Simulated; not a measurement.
# GeAuSc, r2SCAN: a self-consistent calculation at fixed positions

Program: an electronic-structure code (development build), plane waves with its own PAW datasets. The cell is a known structure type with other elements put in, then strained and with its atoms displaced. It was generated, and needn't be a real material.

## Input

Lengths are in Å, energies in eV and positions fractional. Keys for the starting density, mixing and convergence are left out.

```yaml
crystal:
  lattice:
    - [0.04709, 2.971221, 2.962667]
    - [3.002566, 0.005596, 3.004162]
    - [2.960557, 2.970706, 0.047605]
  atoms:
    - { symbol: Ge, position: [0.00068, 0.984786, 0.997244] }
    - { symbol: Au, position: [0.764243, 0.719326, 0.777493] }
    - { symbol: Sc, position: [0.486956, 0.514235, 0.501578] }
kpoints:
  mp_grid: { grid: [5, 5, 5], shift: [0.5, 0.5, 0.5] }
magnetization:
  spin_polarized: false
scf:
  occupations: { method: gaussian, width: 0.0123 }
  lower_state_search: "off"
hamiltonian:
  pseudopotentials: { kind: paw }
  xc: r2scan
basis:
  ecutwfc: 500
```

## Result

- Free energy: -19608.5274 eV per cell, -6536.1758 eV per atom (its zero depends on the PAW datasets)
- Energy extrapolated to zero smearing: -19608.5274 eV per cell
- Valence electrons: 44
- k-points at the start of the run: 63
- Spin: not polarised

Electrons near each atom are the smooth valence density's integral over a sphere (radii in Å: Ge 1.40, Au 1.40, Sc 1.40). The spheres may overlap, only waves up to 11 Å⁻¹ are summed, and the values aren't ionic charges.

| Atom | Electrons |
|---|---|
| Ge 1 | 13.38 |
| Au 2 | 18.51 |
| Sc 3 | 9.97 |

Long-wave Fourier components of the smooth valence density, as the integral over the cell of the density times exp(-iG·r), in electrons:

| h k l | d, Å | Re | Im |
|---|---|---|---|
| 1 1 1 | 3.459 | 2.41 | -11.8 |
| 0 1 0 | 3.450 | 0.83 | 14.5 |
| 1 0 0 | 3.386 | 4.58 | 12.2 |
| 0 0 1 | 3.385 | 5.61 | 13.0 |
| 1 0 1 | 2.968 | 4.72 | 3.60 |
| 1 1 0 | 2.959 | 4.36 | -0.36 |
| 0 1 1 | 2.957 | 4.24 | 0.23 |
| 1 2 1 | 2.124 | 19.5 | 2.02 |
| 2 1 1 | 2.098 | 19.3 | -0.15 |
| 1 1 2 | 2.097 | 19.1 | -1.00 |
| 0 1 -1 | 2.093 | 18.9 | 2.95 |
| 1 -1 0 | 2.093 | 19.0 | -2.13 |
| 1 0 -1 | 2.061 | 18.9 | 0.83 |
| 2 2 1 | 1.801 | 2.84 | 7.08 |

This state isn't known to be the ground state.
